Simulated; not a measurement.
# Sc4Ga8Rh4, a composed functional: a self-consistent calculation at fixed positions

Program: an electronic-structure code (development build), plane waves with its own PAW datasets. The cell is a known structure type with other elements put in, at an estimated volume. It was generated, and needn't be a real material.

## Input

Lengths are in Å, energies in eV and positions fractional. Keys for the starting density, mixing and convergence are left out.

```yaml
crystal:
  lattice:
    - [6.398502, 0.0, 0.0]
    - [0.0, 4.09313, 0.0]
    - [0.0, 0.0, 9.67809]
  atoms:
    - { symbol: Sc, position: [0.2385, 0.25, 0.3181] }
    - { symbol: Sc, position: [0.2615, 0.75, 0.8181] }
    - { symbol: Sc, position: [0.7385, 0.25, 0.1819] }
    - { symbol: Sc, position: [0.7615, 0.75, 0.6819] }
    - { symbol: Ga, position: [0.2318, 0.25, 0.0282] }
    - { symbol: Ga, position: [0.2682, 0.75, 0.5282] }
    - { symbol: Ga, position: [0.7318, 0.25, 0.4718] }
    - { symbol: Ga, position: [0.7682, 0.75, 0.9718] }
    - { symbol: Rh, position: [0.5832, 0.25, 0.9008] }
    - { symbol: Rh, position: [0.9168, 0.75, 0.4008] }
    - { symbol: Rh, position: [0.0832, 0.25, 0.5992] }
    - { symbol: Rh, position: [0.4168, 0.75, 0.0992] }
    - { symbol: Ga, position: [0.9573, 0.25, 0.8413] }
    - { symbol: Ga, position: [0.5427, 0.75, 0.3413] }
    - { symbol: Ga, position: [0.4573, 0.25, 0.6587] }
    - { symbol: Ga, position: [0.0427, 0.75, 0.1587] }
kpoints:
  mp_grid: { grid: [3, 5, 2], shift: [0.5, 0.5, 0.0] }
magnetization:
  spin_polarized: false
scf:
  occupations: { method: fermi_dirac }
  lower_state_search: "off"
hamiltonian:
  pseudopotentials: { kind: paw }
  xc: { exchange: { b88: 0.38, slater: 0.62 }, correlation: pbesol }
basis:
  ecutwfc: 420
```

## Result

- Free energy: -63437.0457 eV per cell, -3964.8154 eV per atom (its zero depends on the PAW datasets)
- Energy extrapolated to zero smearing: -63436.8466 eV per cell
- Valence electrons: 216
- k-points at the start of the run: 12
- Spin: not polarised

Electrons near each atom are the smooth valence density's integral over a sphere (radii in Å: Sc 1.40, Ga 1.40, Rh 1.40). The spheres may overlap, only waves up to 11 Å⁻¹ are summed, and the values aren't ionic charges.

| Atom | Electrons |
|---|---|
| Sc 1 | 9.58 |
| Sc 2 | 9.58 |
| Sc 3 | 9.58 |
| Sc 4 | 9.58 |
| Ga 5 | 12.47 |
| Ga 6 | 12.47 |
| Ga 7 | 12.47 |
| Ga 8 | 12.47 |
| Rh 9 | 16.51 |
| Rh 10 | 16.51 |
| Rh 11 | 16.51 |
| Rh 12 | 16.51 |
| Ga 13 | 12.47 |
| Ga 14 | 12.47 |
| Ga 15 | 12.47 |
| Ga 16 | 12.47 |

Long-wave Fourier components of the smooth valence density, as its integral over the cell times exp(-iG·r), in electrons:

| h k l | d, Å | Re | Im |
|---|---|---|---|
| 1 0 1 | 5.338 | -13.2 | 0.00 |
| 1 0 -1 | 5.338 | -13.2 | 0.00 |
| 0 0 2 | 4.839 | 18.7 | 0.00 |
| 1 0 2 | 3.860 | -25.3 | 0.00 |
| 1 0 -2 | 3.860 | 25.3 | 0.00 |
| 0 1 1 | 3.770 | 29.2 | 0.00 |
| 0 1 -1 | 3.770 | -29.2 | 0.00 |
| 1 1 1 | 3.248 | -2.01 | 0.00 |
| 1 1 -1 | 3.248 | -2.01 | 0.00 |
| 1 -1 1 | 3.248 | 2.01 | 0.00 |
| 1 -1 -1 | 3.248 | 2.01 | 0.00 |
| 2 0 0 | 3.199 | -8.11 | 0.00 |
| 2 0 1 | 3.038 | 1.43 | 0.00 |
| 2 0 -1 | 3.038 | -1.43 | 0.00 |

This state isn't known to be the ground state.
